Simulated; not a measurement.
# Se2CeRb, a composed functional: a self-consistent calculation at fixed positions

Program: an electronic-structure code (development build), plane waves with its own PAW datasets. The cell matches entry 4318770 of the Crystallography Open Database, at 1.022 times its volume per atom.

## Input

Lengths are in Å, energies in eV and positions fractional. Keys for the starting density, mixing and convergence are left out.

```yaml
crystal:
  lattice:
    - [2.209392, 3.826776, 0.0]
    - [-2.209392, 3.826776, 0.0]
    - [-2.209392, 1.275588, 7.941916]
  atoms:
    - { symbol: Se, position: [0.2345, 0.531, 0.7035] }
    - { symbol: Se, position: [0.7655, 0.469, 0.2965] }
    - { symbol: Ce, position: [0.5, 0.0, 0.5] }
    - { symbol: Rb, position: [0.0, 0.0, 0.0] }
kpoints:
  mp_grid: { grid: [5, 5, 3], shift: [0.0, 0.0, 0.5] }
magnetization:
  spin_polarized: false
scf:
  occupations: { method: fermi_dirac, width: 0.0121 }
  lower_state_search: "off"
hamiltonian:
  pseudopotentials: { kind: paw }
  xc: { exchange: { rpbe: 0.39, b88: 0.61 }, correlation: pbe }
basis:
  ecutwfc: 420
```

## Result

- Free energy: -20835.5033 eV per cell, -5208.8758 eV per atom (its zero depends on the PAW datasets)
- Energy extrapolated to zero smearing: -20835.4947 eV per cell
- Valence electrons: 53
- k-points at the start of the run: 24
- Spin: not polarised

Electrons near each atom are the smooth valence density's integral over a sphere (radii in Å: Se 1.40, Ce 1.40, Rb 1.40). The spheres may overlap, only waves up to 11 Å⁻¹ are summed, and the values aren't ionic charges.

| Atom | Electrons |
|---|---|
| Se 1 | 15.10 |
| Se 2 | 15.10 |
| Ce 3 | 9.28 |
| Rb 4 | 7.49 |

Long-wave Fourier components of the smooth valence density, as its integral over the cell times exp(-iG·r), in electrons:

| h k l | d, Å | Re | Im |
|---|---|---|---|
| 0 0 1 | 7.942 | -11.1 | 0.00 |
| 0 0 2 | 3.971 | -9.16 | 0.00 |
| 0 1 1 | 3.778 | 1.55 | 0.00 |
| 1 1 0 | 3.778 | 1.55 | 0.00 |
| 1 0 0 | 3.778 | 1.55 | 0.00 |
| 0 1 0 | 3.643 | -12.9 | 0.00 |
| 1 1 1 | 3.643 | -12.9 | 0.00 |
| 1 0 -1 | 3.643 | -12.9 | 0.00 |
| 0 1 2 | 3.220 | 30.9 | 0.00 |
| 1 1 -1 | 3.220 | 30.9 | 0.00 |
| 1 0 1 | 3.220 | 30.9 | 0.00 |
| 0 1 -1 | 2.984 | 9.77 | 0.00 |
| 1 0 -2 | 2.984 | 9.77 | 0.00 |
| 1 1 2 | 2.984 | 9.77 | 0.00 |

This state isn't known to be the ground state.
